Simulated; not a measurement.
# Zn2FeCuS4, r2SCAN: a self-consistent calculation at fixed positions

Program: an electronic-structure code (development build), plane waves with its own PAW datasets. The cell is a known structure type with other elements put in, at an estimated volume. It was generated, and needn't be a real material.

## Input

Lengths are in Å, energies in eV and positions fractional. Keys for the starting density, mixing and convergence are left out.

```yaml
crystal:
  lattice:
    - [0.0, 5.23356208, 0.0]
    - [5.23356208, 0.0, 0.0]
    - [2.61678104, 2.61678104, -5.16627151]
  atoms:
    - { symbol: Zn, position: [0.75, 0.25, 0.5] }
    - { symbol: Zn, position: [0.25, 0.75, 0.5] }
    - { symbol: Fe, position: [0.0, 0.0, 0.0] }
    - { symbol: Cu, position: [0.5, 0.5, 0.0] }
    - { symbol: S, position: [0.62745, 0.62745, 0.25288] }
    - { symbol: S, position: [0.37255, 0.88033, 0.74712] }
    - { symbol: S, position: [0.11967, 0.11967, 0.25288] }
    - { symbol: S, position: [0.88033, 0.37255, 0.74712] }
kpoints:
  mp_grid: { grid: [4, 4, 4], shift: [0.0, 0.0, 0.5] }
magnetization:
  spin_polarized: false
scf:
  occupations: { method: fermi_dirac }
  lower_state_search: "off"
hamiltonian:
  pseudopotentials: { kind: paw }
  xc: r2scan
basis:
  ecutwfc: 500
```

## Result

- Free energy: -21395.4887 eV per cell, -2674.4361 eV per atom (its zero depends on the PAW datasets)
- Energy extrapolated to zero smearing: -21395.3983 eV per cell
- Valence electrons: 83
- k-points at the start of the run: 11
- Spin: not polarised

Electrons near each atom are the smooth valence density's integral over a sphere (radii in Å: Zn 1.40, Fe 1.40, Cu 1.40, S 1.32). The spheres may overlap, only waves up to 11 Å⁻¹ are summed, and the values aren't ionic charges.

| Atom | Electrons |
|---|---|
| Zn 1 | 11.76 |
| Zn 2 | 11.76 |
| Fe 3 | 15.89 |
| Cu 4 | 18.76 |
| S 5 | 5.58 |
| S 6 | 5.58 |
| S 7 | 5.58 |
| S 8 | 5.58 |

Long-wave Fourier components of the smooth valence density, as its integral over the cell times exp(-iG·r), in electrons:

| h k l | d, Å | Re | Im |
|---|---|---|---|
| 0 0 1 | 5.166 | 10.1 | 0.00 |
| 0 1 0 | 4.669 | -2.85 | 0.00 |
| 0 1 1 | 4.669 | -2.85 | 0.00 |
| 1 0 0 | 4.669 | -2.85 | 0.00 |
| 1 0 1 | 4.669 | -2.85 | 0.00 |
| 1 1 1 | 3.701 | 9.81 | 0.00 |
| 1 -1 0 | 3.701 | 9.81 | 0.00 |
| 1 1 0 | 3.009 | 42.8 | -10.6 |
| 1 1 2 | 3.009 | 42.8 | 10.6 |
| 1 -1 1 | 3.009 | 42.8 | -10.6 |
| 1 -1 -1 | 3.009 | 42.8 | 10.6 |
| 0 1 2 | 2.877 | -3.36 | 0.00 |
| 0 1 -1 | 2.877 | -3.36 | 0.00 |
| 1 0 2 | 2.877 | -3.36 | 0.00 |

This state isn't known to be the ground state.
